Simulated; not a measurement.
# Fe2Si2Cd2, a composed functional: a self-consistent calculation at fixed positions

Program: an electronic-structure code (development build), plane waves with its own PAW datasets. The cell is a known structure type with other elements put in, at an estimated volume. It was generated, and needn't be a real material.

## Input

Lengths are in Å, energies in eV and positions fractional. Keys for the starting density, mixing and convergence are left out.

```yaml
crystal:
  lattice:
    - [2.008154, 3.478221, 0.0]
    - [-2.008154, 3.478221, 0.0]
    - [0.0, 0.0, 8.864806]
  atoms:
    - { symbol: Fe, position: [0.0, 0.0, 0.0] }
    - { symbol: Fe, position: [0.0, 0.0, 0.5] }
    - { symbol: Si, position: [0.3333, 0.3334, 0.25] }
    - { symbol: Si, position: [0.6666, 0.6667, 0.75] }
    - { symbol: Cd, position: [0.3333, 0.3334, 0.75] }
    - { symbol: Cd, position: [0.6666, 0.6667, 0.25] }
kpoints:
  mp_grid: { grid: [5, 5, 2], shift: [0.0, 0.0, 0.0] }
magnetization:
  spin_polarized: false
scf:
  occupations: { method: fermi_dirac }
  lower_state_search: "off"
hamiltonian:
  pseudopotentials: { kind: paw }
  xc:
    exchange: { pbe: { weight: 1.0, kappa: 0.996, mu: 0.1897 } }
    correlation: pbesol
basis:
  ecutwfc: 420
```

## Result

- Free energy: -26693.1215 eV per cell, -4448.8536 eV per atom (its zero depends on the PAW datasets)
- Energy extrapolated to zero smearing: -26692.8508 eV per cell
- Valence electrons: 80
- k-points at the start of the run: 18
- Spin: not polarised

Electrons near each atom are the smooth valence density's integral over a sphere (radii in Å: Fe 1.40, Si 1.40, Cd 1.40). The spheres may overlap, only waves up to 11 Å⁻¹ are summed, and the values aren't ionic charges.

| Atom | Electrons |
|---|---|
| Fe 1 | 14.91 |
| Fe 2 | 14.91 |
| Si 3 | 3.52 |
| Si 4 | 3.52 |
| Cd 5 | 19.18 |
| Cd 6 | 19.18 |

Long-wave Fourier components of the smooth valence density, as its integral over the cell times exp(-iG·r), in electrons:

| h k l | d, Å | Re | Im |
|---|---|---|---|
| 0 0 2 | 4.432 | -10.2 | 0.00 |
| 0 1 0 | 3.478 | 8.37 | 0.01 |
| 1 0 0 | 3.478 | 8.37 | -0.01 |
| 1 1 0 | 3.478 | 8.38 | 0.00 |
| 0 1 1 | 3.238 | 22.2 | -0.01 |
| 0 1 -1 | 3.238 | -22.2 | 0.01 |
| 1 0 1 | 3.238 | 22.2 | 0.01 |
| 1 0 -1 | 3.238 | -22.2 | -0.01 |
| 1 1 1 | 3.238 | -22.2 | 0.00 |
| 1 1 -1 | 3.238 | 22.2 | 0.00 |
| 0 1 2 | 2.736 | 34.8 | 0.00 |
| 0 1 -2 | 2.736 | 34.8 | 0.00 |
| 1 0 2 | 2.736 | 34.8 | 0.00 |
| 1 0 -2 | 2.736 | 34.8 | 0.00 |

This state isn't known to be the ground state.
